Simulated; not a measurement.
# Hg4Br4Ag4S4, a composed functional: a self-consistent calculation at fixed positions

Program: an electronic-structure code (development build), plane waves with its own PAW datasets. The cell is strained, with displaced atoms. It was generated, and needn't be a real material.

## Input

Lengths are in Å, energies in eV and positions fractional. Keys for the starting density, mixing and convergence are left out.

```yaml
crystal:
  lattice:
    - [9.619631, -0.185717, -0.001709]
    - [-0.089721, 4.617051, -0.041124]
    - [-0.00167, -0.083165, 9.336508]
  atoms:
    - { symbol: Hg, position: [0.256535, 0.504606, 0.769925] }
    - { symbol: Hg, position: [0.75379, 0.50922, 0.227008] }
    - { symbol: Br, position: [0.24699, 0.008515, 0.986805] }
    - { symbol: Br, position: [0.74733, 0.993463, 0.014523] }
    - { symbol: Br, position: [0.249061, 0.007609, 0.48849] }
    - { symbol: Br, position: [0.753422, 0.008556, 0.515813] }
    - { symbol: Ag, position: [0.066999, 0.996925, 0.199861] }
    - { symbol: Ag, position: [0.421954, 0.00601, 0.210143] }
    - { symbol: Ag, position: [0.58164, 0.00077, 0.799281] }
    - { symbol: Ag, position: [0.924829, 0.000672, 0.787274] }
    - { symbol: S, position: [0.003892, 0.503416, 0.752622] }
    - { symbol: S, position: [0.504114, 0.499472, 0.750444] }
    - { symbol: S, position: [0.51089, 0.484111, 0.252453] }
    - { symbol: S, position: [0.986547, 0.492651, 0.249287] }
    - { symbol: Hg, position: [0.998352, 0.490794, 0.495683] }
    - { symbol: Hg, position: [0.503533, 0.506618, 0.498528] }
kpoints:
  mp_grid: { grid: [2, 4, 2], shift: [0.5, 0.0, 0.0] }
magnetization:
  spin_polarized: false
scf:
  occupations: { method: fermi_dirac }
  lower_state_search: "off"
hamiltonian:
  pseudopotentials: { kind: paw }
  xc: { exchange: { b88: 0.31, rpbe: 0.69 }, correlation: lda }
basis:
  ecutwfc: 420
```

## Result

- Free energy: -101361.4698 eV per cell, -6335.0919 eV per atom (its zero depends on the PAW datasets)
- Energy extrapolated to zero smearing: -101361.4698 eV per cell
- Valence electrons: 208
- k-points at the start of the run: 8
- Spin: not polarised

Electrons near each atom are the smooth valence density's integral over a sphere (radii in Å: Hg 1.40, Br 1.40, Ag 1.40, S 1.32). The spheres may overlap, only waves up to 11 Å⁻¹ are summed, and the values aren't ionic charges.

| Atom | Electrons |
|---|---|
| Hg 1 | 18.60 |
| Hg 2 | 18.75 |
| Br 3 | 6.16 |
| Br 4 | 6.18 |
| Br 5 | 6.10 |
| Br 6 | 6.11 |
| Ag 7 | 18.04 |
| Ag 8 | 18.05 |
| Ag 9 | 18.08 |
| Ag 10 | 18.05 |
| S 11 | 5.48 |
| S 12 | 5.52 |
| S 13 | 5.59 |
| S 14 | 5.65 |
| Hg 15 | 18.67 |
| Hg 16 | 18.70 |

Long-wave Fourier components of the smooth valence density, as its integral over the cell times exp(-iG·r), in electrons:

| h k l | d, Å | Re | Im |
|---|---|---|---|
| 1 0 0 | 9.614 | 0.76 | 2.67 |
| 0 0 1 | 9.335 | -12.9 | -0.40 |
| 1 0 -1 | 6.700 | -5.81 | 0.98 |
| 1 0 1 | 6.695 | 5.98 | -1.05 |
| 2 0 0 | 4.807 | 34.4 | 1.86 |
| 0 0 2 | 4.668 | -50.1 | -0.10 |
| 0 1 0 | 4.614 | 1.54 | -0.41 |
| 2 0 -1 | 4.275 | -27.2 | 0.91 |
| 2 0 1 | 4.272 | -23.5 | -3.56 |
| 1 -1 0 | 4.224 | 2.06 | 0.37 |
| 1 0 -2 | 4.200 | 2.94 | 2.09 |
| 1 0 2 | 4.197 | -3.64 | -4.01 |
| 0 1 -1 | 4.166 | 43.4 | 0.10 |
| 0 1 1 | 4.107 | 42.4 | 1.39 |

This state isn't known to be the ground state.
